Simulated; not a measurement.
# B4Rh2, PBE with spin-orbit coupling: a self-consistent calculation at fixed positions

Program: an electronic-structure code (development build), plane waves with its own PAW datasets. The cell is a known structure type with other elements put in, at an estimated volume. It was generated, and needn't be a real material.

## Input

Lengths are in Å, energies in eV and positions fractional. Keys for the starting density, mixing and convergence are left out.

```yaml
crystal:
  lattice:
    - [1.40196303, 2.42827584, 0.0]
    - [4.20589109, -2.42827584, 0.0]
    - [0.0, 0.0, 3.02824118]
  atoms:
    - { symbol: B, position: [0.0, 0.3333, 0.5] }
    - { symbol: B, position: [0.5, 0.8333, 0.5] }
    - { symbol: B, position: [0.49995, 0.16665, 0.5] }
    - { symbol: B, position: [0.99995, 0.66665, 0.5] }
    - { symbol: Rh, position: [0.0, 0.0, 0.0], spin: 1, spin_axis: [0.0, 0.0, 1.0] }
    - { symbol: Rh, position: [0.5, 0.5, 0.0], spin: 1, spin_axis: [0.0, 0.0, 1.0] }
kpoints:
  mp_grid: { grid: [6, 4, 6], shift: [0.5, 0.0, 0.5] }
magnetization:
  noncollinear: true
  spin_orbit: true
scf:
  occupations: { method: fermi_dirac, width: 0.0641 }
hamiltonian:
  pseudopotentials: { kind: paw_fr }
  xc: pbe
basis:
  ecutwfc: 420
```

## Result

- Free energy: -13428.9340 eV per cell, -2238.1557 eV per atom (its zero depends on the PAW datasets)
- Energy extrapolated to zero smearing: -13428.9193 eV per cell
- Valence electrons: 46
- k-points at the start of the run: 72
- Spin: spinor wavefunctions, with every site's spin moment under 0.01 μB

Electrons near each atom are the smooth valence density's integral over a sphere (radii in Å: B 1.15, Rh 1.40). The spheres may overlap, only waves up to 11 Å⁻¹ are summed, and the values aren't ionic charges.

| Atom | Electrons |
|---|---|
| B 1 | 4.12 |
| B 2 | 4.12 |
| B 3 | 4.12 |
| B 4 | 4.12 |
| Rh 5 | 17.36 |
| Rh 6 | 17.36 |

Long-wave Fourier components of the smooth valence density, as its integral over the cell times exp(-iG·r), in electrons:

| h k l | d, Å | Re | Im |
|---|---|---|---|
| 0 0 1 | 3.028 | 15.7 | 0.00 |
| 1 -1 0 | 2.428 | 15.4 | 0.00 |
| 0 2 0 | 2.428 | 15.4 | 0.00 |
| 1 1 0 | 2.428 | 15.4 | 0.00 |
| 1 -1 1 | 1.894 | 13.2 | 0.00 |
| 1 -1 -1 | 1.894 | 13.2 | 0.00 |
| 0 2 1 | 1.894 | 13.2 | 0.00 |
| 0 2 -1 | 1.894 | 13.2 | 0.00 |
| 1 1 1 | 1.894 | 13.2 | 0.00 |
| 1 1 -1 | 1.894 | 13.2 | 0.00 |
| 0 0 2 | 1.514 | 8.63 | 0.00 |
| 1 -3 0 | 1.402 | 6.23 | 0.00 |
| 2 0 0 | 1.402 | 6.23 | 0.00 |
| 1 3 0 | 1.402 | 6.23 | 0.00 |

This state isn't known to be the ground state.
